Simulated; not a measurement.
# Cu2O4Cr2, PBE with on-site exact exchange: a self-consistent calculation at fixed positions

Program: an electronic-structure code (development build), plane waves with its own PAW datasets. The cell is strained, with displaced atoms. It was generated, and needn't be a real material.

## Input

Lengths are in Å, energies in eV and positions fractional. Keys for the starting density, mixing and convergence are left out.

```yaml
crystal:
  lattice:
    - [2.952672, 0.001267, 0.004707]
    - [-1.475239, 2.558625, -0.00903]
    - [0.018044, -0.029549, 11.318447]
  atoms:
    - { symbol: Cu, position: [0.300608, 0.646702, 0.249155] }
    - { symbol: Cu, position: [0.648986, 0.328921, 0.753862] }
    - { symbol: O, position: [0.348885, 0.69171, 0.089948] }
    - { symbol: O, position: [0.65918, 0.300709, 0.590911] }
    - { symbol: O, position: [0.332057, 0.671174, 0.418216] }
    - { symbol: O, position: [0.638187, 0.337976, 0.911684] }
    - { symbol: Cr, position: [0.006979, 0.027032, 0.994406] }
    - { symbol: Cr, position: [0.003567, 0.004442, 0.500711] }
kpoints:
  mp_grid: { grid: [7, 7, 2], shift: [0.0, 0.0, 0.5] }
magnetization:
  spin_polarized: true
scf:
  occupations: { method: cold, width: 0.087 }
hamiltonian:
  pseudopotentials: { kind: paw }
  xc: pbe
  hubbard:
    projectors: all-electron-ortho-atomic
    sites: [{ species: Cu, l: d, exx: { coeff: 0.32 } }]
basis:
  ecutwfc: 420
```

## Result

- Free energy: -22246.1574 eV per cell, -2780.7697 eV per atom (its zero depends on the PAW datasets)
- Energy extrapolated to zero smearing: -22246.1574 eV per cell
- Valence electrons: 90
- k-points at the start of the run: 49
- Spin: collinear
- Total spin moment of the cell: about 0.0 μB

Electrons near each atom are the smooth valence density's integral over a sphere (radii in Å: Cu 1.40, O 0.95, Cr 1.40). The spheres may overlap, only waves up to 11 Å⁻¹ are summed, and the values aren't ionic charges. The spin moments are the program's own, from other spheres that don't overlap.

| Atom | Electrons | Spin moment, μB |
|---|---|---|
| Cu 1 | 18.92 | -0.01 |
| Cu 2 | 19.12 | 0.00 |
| O 3 | 5.76 | 0.00 |
| O 4 | 5.78 | -0.01 |
| O 5 | 5.79 | -0.01 |
| O 6 | 5.84 | 0.01 |
| Cr 7 | 14.26 | 2.27 |
| Cr 8 | 14.35 | -2.33 |

Long-wave Fourier components of the smooth valence density, as its integral over the cell times exp(-iG·r), in electrons:

| h k l | d, Å | Re | Im |
|---|---|---|---|
| 0 0 1 | 11.318 | 0.43 | 0.76 |
| 0 0 2 | 5.659 | -0.50 | 1.02 |
| 0 0 3 | 3.773 | -1.99 | 1.25 |
| 0 0 4 | 2.830 | 36.1 | 0.67 |
| 0 1 0 | 2.559 | -4.56 | -2.70 |
| 1 0 0 | 2.559 | -4.47 | -2.80 |
| 1 -1 0 | 2.557 | -4.74 | -0.18 |
| 0 1 -1 | 2.499 | -30.2 | -2.96 |
| 1 -1 1 | 2.497 | 30.5 | 2.40 |
| 1 0 1 | 2.496 | -30.7 | -3.61 |
| 1 0 -1 | 2.495 | 29.0 | 3.75 |
| 0 1 1 | 2.493 | 28.9 | 0.94 |
| 1 -1 -1 | 2.491 | -28.9 | -2.38 |
| 0 1 -2 | 2.337 | 25.6 | 0.52 |

This state isn't known to be the ground state.
